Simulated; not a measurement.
# Co2B2Lu, PBE: a self-consistent calculation at fixed positions

Program: an electronic-structure code (development build), plane waves with its own PAW datasets. The cell is a known structure type with other elements put in, then strained and with its atoms displaced. It was generated, and needn't be a real material.

## Input

Lengths are in Å, energies in eV and positions fractional. Keys for the starting density, mixing and convergence are left out.

```yaml
crystal:
  lattice:
    - [0.015523, 3.457876, -0.013637]
    - [3.524131, 0.015523, 0.028037]
    - [1.733314, 1.754459, -4.707391]
  atoms:
    - { symbol: Co, position: [0.740711, 0.264872, 0.500924] }
    - { symbol: Co, position: [0.234987, 0.735967, 0.51141] }
    - { symbol: B, position: [0.370392, 0.354813, 0.256856] }
    - { symbol: B, position: [0.61914, 0.601646, 0.751217] }
    - { symbol: Lu, position: [0.980402, 0.982602, 0.015871] }
kpoints:
  mp_grid: { grid: [6, 5, 4], shift: [0.0, 0.5, 0.5] }
magnetization:
  spin_polarized: false
scf:
  occupations: { method: fermi_dirac }
  lower_state_search: "off"
hamiltonian:
  pseudopotentials: { kind: paw }
  xc: pbe
basis:
  ecutwfc: 420
```

## Result

- Free energy: -25299.1420 eV per cell, -5059.8284 eV per atom (its zero depends on the PAW datasets)
- Energy extrapolated to zero smearing: -25299.0922 eV per cell
- Valence electrons: 65
- k-points at the start of the run: 60
- Spin: not polarised

Electrons near each atom are the smooth valence density's integral over a sphere (radii in Å: Co 1.39, B 1.15, Lu 1.40). The spheres may overlap, only waves up to 11 Å⁻¹ are summed, and the values aren't ionic charges.

| Atom | Electrons |
|---|---|
| Co 1 | 17.39 |
| Co 2 | 17.37 |
| B 3 | 2.89 |
| B 4 | 2.92 |
| Lu 5 | 22.95 |

Long-wave Fourier components of the smooth valence density, as its integral over the cell times exp(-iG·r), in electrons:

| h k l | d, Å | Re | Im |
|---|---|---|---|
| 0 0 1 | 4.714 | -9.02 | -0.94 |
| 0 1 0 | 3.318 | 13.4 | 1.67 |
| 0 1 1 | 3.284 | 17.5 | -0.14 |
| 1 0 1 | 3.255 | 16.3 | 0.43 |
| 1 0 0 | 3.238 | 16.1 | 2.18 |
| 1 1 1 | 2.479 | -5.54 | 1.51 |
| 1 -1 0 | 2.457 | -5.35 | -1.78 |
| 0 1 -1 | 2.364 | 18.2 | 3.32 |
| 0 0 2 | 2.357 | 34.0 | -4.47 |
| 1 0 2 | 2.335 | 14.6 | -1.12 |
| 0 1 2 | 2.327 | 15.0 | -1.13 |
| 1 0 -1 | 2.317 | 14.1 | 3.10 |
| 1 1 0 | 2.199 | 33.8 | 4.66 |
| 1 -1 1 | 2.194 | 34.1 | -0.33 |

This state isn't known to be the ground state.
